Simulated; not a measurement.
# Rb4O6Tb2, BLYP: a self-consistent calculation at fixed positions

Program: an electronic-structure code (development build), plane waves with its own PAW datasets. The cell is strained, with displaced atoms. It was generated, and needn't be a real material.

## Input

Lengths are in Å, energies in eV and positions fractional. Keys for the starting density, mixing and convergence are left out.

```yaml
crystal:
  lattice:
    - [5.279238, 3.645444, -0.213162]
    - [5.490174, -3.956853, -0.114726]
    - [0.183299, 0.08124, -5.994234]
  atoms:
    - { symbol: Rb, position: [0.490633, 0.188141, 0.757745] }
    - { symbol: Rb, position: [0.535165, 0.782196, 0.256052] }
    - { symbol: Rb, position: [0.795342, 0.518458, 0.752666] }
    - { symbol: Rb, position: [0.218435, 0.471975, 0.256703] }
    - { symbol: O, position: [0.361151, 0.632664, 0.855182] }
    - { symbol: O, position: [0.638403, 0.368078, 0.367656] }
    - { symbol: O, position: [0.157398, 0.130574, 0.003928] }
    - { symbol: O, position: [0.881038, 0.857325, 0.490334] }
    - { symbol: O, position: [0.873719, 0.869063, 0.008342] }
    - { symbol: O, position: [0.126877, 0.128866, 0.50064] }
    - { symbol: Tb, position: [0.122796, 0.880613, 0.749171] }
    - { symbol: Tb, position: [0.900294, 0.095829, 0.236093] }
kpoints:
  mp_grid: { grid: [3, 3, 3], shift: [0.5, 0.5, 0.5] }
magnetization:
  spin_polarized: false
scf:
  occupations: { method: gaussian, width: 0.0798 }
  lower_state_search: "off"
hamiltonian:
  pseudopotentials: { kind: paw }
  xc: blyp
basis:
  ecutwfc: 420
```

## Result

- Free energy: -36464.5143 eV per cell, -3038.7095 eV per atom (its zero depends on the PAW datasets)
- Energy extrapolated to zero smearing: -36464.4816 eV per cell
- Valence electrons: 110
- k-points at the start of the run: 14
- Spin: not polarised

Electrons near each atom are the smooth valence density's integral over a sphere (radii in Å: Rb 1.40, O 0.95, Tb 1.40). The spheres may overlap, only waves up to 11 Å⁻¹ are summed, and the values aren't ionic charges.

| Atom | Electrons |
|---|---|
| Rb 1 | 7.50 |
| Rb 2 | 7.50 |
| Rb 3 | 7.49 |
| Rb 4 | 7.50 |
| O 5 | 5.64 |
| O 6 | 5.56 |
| O 7 | 5.59 |
| O 8 | 5.58 |
| O 9 | 5.63 |
| O 10 | 5.56 |
| Tb 11 | 17.24 |
| Tb 12 | 17.16 |

Long-wave Fourier components of the smooth valence density, as its integral over the cell times exp(-iG·r), in electrons:

| h k l | d, Å | Re | Im |
|---|---|---|---|
| 0 1 0 | 6.375 | 23.1 | 2.18 |
| 1 0 0 | 6.037 | 22.2 | -1.73 |
| 0 0 1 | 5.984 | 0.84 | -0.45 |
| 1 1 0 | 5.370 | 29.8 | 0.20 |
| 0 1 1 | 4.390 | -12.4 | 2.89 |
| 1 0 1 | 4.379 | 15.4 | -6.50 |
| 0 1 -1 | 4.336 | 15.8 | 4.67 |
| 1 0 -1 | 4.131 | -15.0 | -3.27 |
| 1 1 1 | 4.126 | 0.93 | 0.70 |
| 1 1 -1 | 3.879 | -1.08 | 0.42 |
| 1 -1 0 | 3.795 | 21.9 | -2.15 |
| 1 2 0 | 3.313 | 8.91 | 2.63 |
| 1 -1 1 | 3.248 | 34.8 | -0.06 |
| 0 2 0 | 3.188 | 3.67 | -0.19 |

A later search on this cell and these settings reached a state 1.1 meV per atom lower, so the state above isn't the ground state.
